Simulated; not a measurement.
# Eu2Cu2Ga6, PBE: a self-consistent calculation at fixed positions

Program: an electronic-structure code (development build), plane waves with its own PAW datasets. The cell is strained, with displaced atoms. It was generated, and needn't be a real material.

## Input

Lengths are in Å, energies in eV and positions fractional. Keys for the starting density, mixing and convergence are left out.

```yaml
crystal:
  lattice:
    - [-2.12457, 2.253599, 5.412561]
    - [4.32527, -0.035293, 0.044391]
    - [-0.070586, 8.815521, 0.051111]
  atoms:
    - { symbol: Eu, position: [0.241651, 0.154984, 0.940296] }
    - { symbol: Eu, position: [0.27075, 0.14553, 0.40945] }
    - { symbol: Cu, position: [0.117243, 0.648937, 0.235831] }
    - { symbol: Cu, position: [0.071272, 0.566145, 0.739609] }
    - { symbol: Ga, position: [0.763606, 0.495919, 0.557089] }
    - { symbol: Ga, position: [0.730697, 0.379522, 0.076501] }
    - { symbol: Ga, position: [0.82496, 0.929888, 0.30314] }
    - { symbol: Ga, position: [0.759917, 0.8362, 0.831542] }
    - { symbol: Ga, position: [0.468747, 0.771232, 0.672925] }
    - { symbol: Ga, position: [0.513668, 0.729749, 0.090186] }
kpoints:
  mp_grid: { grid: [4, 5, 3], shift: [0.5, 0.5, 0.5] }
magnetization:
  spin_polarized: false
scf:
  occupations: { method: fermi_dirac }
  lower_state_search: "off"
hamiltonian:
  pseudopotentials: { kind: paw }
  xc: pbe
basis:
  ecutwfc: 420
```

## Result

- Free energy: -53469.8171 eV per cell, -5346.9817 eV per atom (its zero depends on the PAW datasets)
- Energy extrapolated to zero smearing: -53468.9174 eV per cell
- Valence electrons: 150
- k-points at the start of the run: 30
- Spin: not polarised

Electrons near each atom are the smooth valence density's integral over a sphere (radii in Å: Eu 1.40, Cu 1.40, Ga 1.40). The spheres may overlap, only waves up to 11 Å⁻¹ are summed, and the values aren't ionic charges.

| Atom | Electrons |
|---|---|
| Eu 1 | 14.73 |
| Eu 2 | 14.73 |
| Cu 3 | 18.65 |
| Cu 4 | 18.57 |
| Ga 5 | 11.93 |
| Ga 6 | 12.05 |
| Ga 7 | 11.92 |
| Ga 8 | 12.24 |
| Ga 9 | 12.26 |
| Ga 10 | 12.53 |

Long-wave Fourier components of the smooth valence density, as its integral over the cell times exp(-iG·r), in electrons:

| h k l | d, Å | Re | Im |
|---|---|---|---|
| 0 0 1 | 8.132 | 7.81 | -0.60 |
| 1 0 1 | 5.622 | -8.66 | -1.42 |
| 1 0 0 | 5.421 | 10.4 | -3.73 |
| 1 0 2 | 4.100 | -13.4 | 23.6 |
| 0 0 2 | 4.066 | -19.7 | -4.11 |
| 0 1 0 | 4.045 | -13.6 | 27.0 |
| 1 -1 0 | 3.988 | -4.65 | -4.77 |
| 1 0 -1 | 3.873 | -2.42 | 4.27 |
| 1 -1 1 | 3.837 | -4.70 | 4.91 |
| 0 1 1 | 3.813 | -4.23 | -8.68 |
| 0 1 -1 | 3.457 | 5.89 | 8.89 |
| 1 -1 -1 | 3.370 | 9.73 | 9.36 |
| 1 -1 2 | 3.112 | 32.1 | 10.8 |
| 0 1 2 | 3.062 | 24.0 | -5.67 |

This state isn't known to be the ground state.
